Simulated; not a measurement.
# P2Sr2Ag2, PBE: a self-consistent calculation at fixed positions

Program: an electronic-structure code (development build), plane waves with its own PAW datasets. The cell matches entry 7209350 of the Crystallography Open Database, at 1.049 times its volume per atom.

## Input

Lengths are in Å, energies in eV and positions fractional. Keys for the starting density, mixing and convergence are left out.

```yaml
crystal:
  lattice:
    - [4.479721, 0.0, 0.0]
    - [-2.239861, 3.879556, 0.0]
    - [0.0, 0.0, 8.362011]
  atoms:
    - { symbol: P, position: [0.3333, 0.6667, 0.25] }
    - { symbol: P, position: [0.6666, 0.3333, 0.75] }
    - { symbol: Sr, position: [0.0, 0.0, 0.0] }
    - { symbol: Sr, position: [0.0, 0.0, 0.5] }
    - { symbol: Ag, position: [0.3333, 0.6667, 0.75] }
    - { symbol: Ag, position: [0.6666, 0.3333, 0.25] }
kpoints:
  mp_grid: { grid: [5, 5, 2], shift: [0.0, 0.0, 0.0] }
magnetization:
  spin_polarized: false
scf:
  occupations: { method: fermi_dirac }
  lower_state_search: "off"
hamiltonian:
  pseudopotentials: { kind: paw }
  xc: pbe
basis:
  ecutwfc: 420
```

## Result

- Free energy: -23785.5253 eV per cell, -3964.2542 eV per atom (its zero depends on the PAW datasets)
- Energy extrapolated to zero smearing: -23785.5199 eV per cell
- Valence electrons: 68
- k-points at the start of the run: 18
- Spin: not polarised

Electrons near each atom are the smooth valence density's integral over a sphere (radii in Å: P 1.39, Sr 1.40, Ag 1.40). The spheres may overlap, only waves up to 11 Å⁻¹ are summed, and the values aren't ionic charges.

| Atom | Electrons |
|---|---|
| P 1 | 4.46 |
| P 2 | 4.46 |
| Sr 3 | 8.01 |
| Sr 4 | 8.01 |
| Ag 5 | 18.15 |
| Ag 6 | 18.15 |

Long-wave Fourier components of the smooth valence density, as its integral over the cell times exp(-iG·r), in electrons:

| h k l | d, Å | Re | Im |
|---|---|---|---|
| 0 0 2 | 4.181 | -23.8 | 0.00 |
| 0 1 0 | 3.880 | -5.62 | 0.00 |
| 1 0 0 | 3.880 | -5.63 | -0.01 |
| 1 -1 0 | 3.880 | -5.63 | -0.01 |
| 0 1 1 | 3.519 | -19.9 | 0.00 |
| 0 1 -1 | 3.519 | 19.9 | 0.00 |
| 1 0 1 | 3.519 | 19.9 | 0.01 |
| 1 0 -1 | 3.519 | -19.9 | -0.01 |
| 1 -1 1 | 3.519 | -19.9 | -0.01 |
| 1 -1 -1 | 3.519 | 19.9 | 0.01 |
| 0 1 2 | 2.844 | 22.3 | 0.00 |
| 0 1 -2 | 2.844 | 22.3 | 0.00 |
| 1 0 2 | 2.844 | 22.3 | 0.00 |
| 1 0 -2 | 2.844 | 22.3 | 0.00 |

This state isn't known to be the ground state.
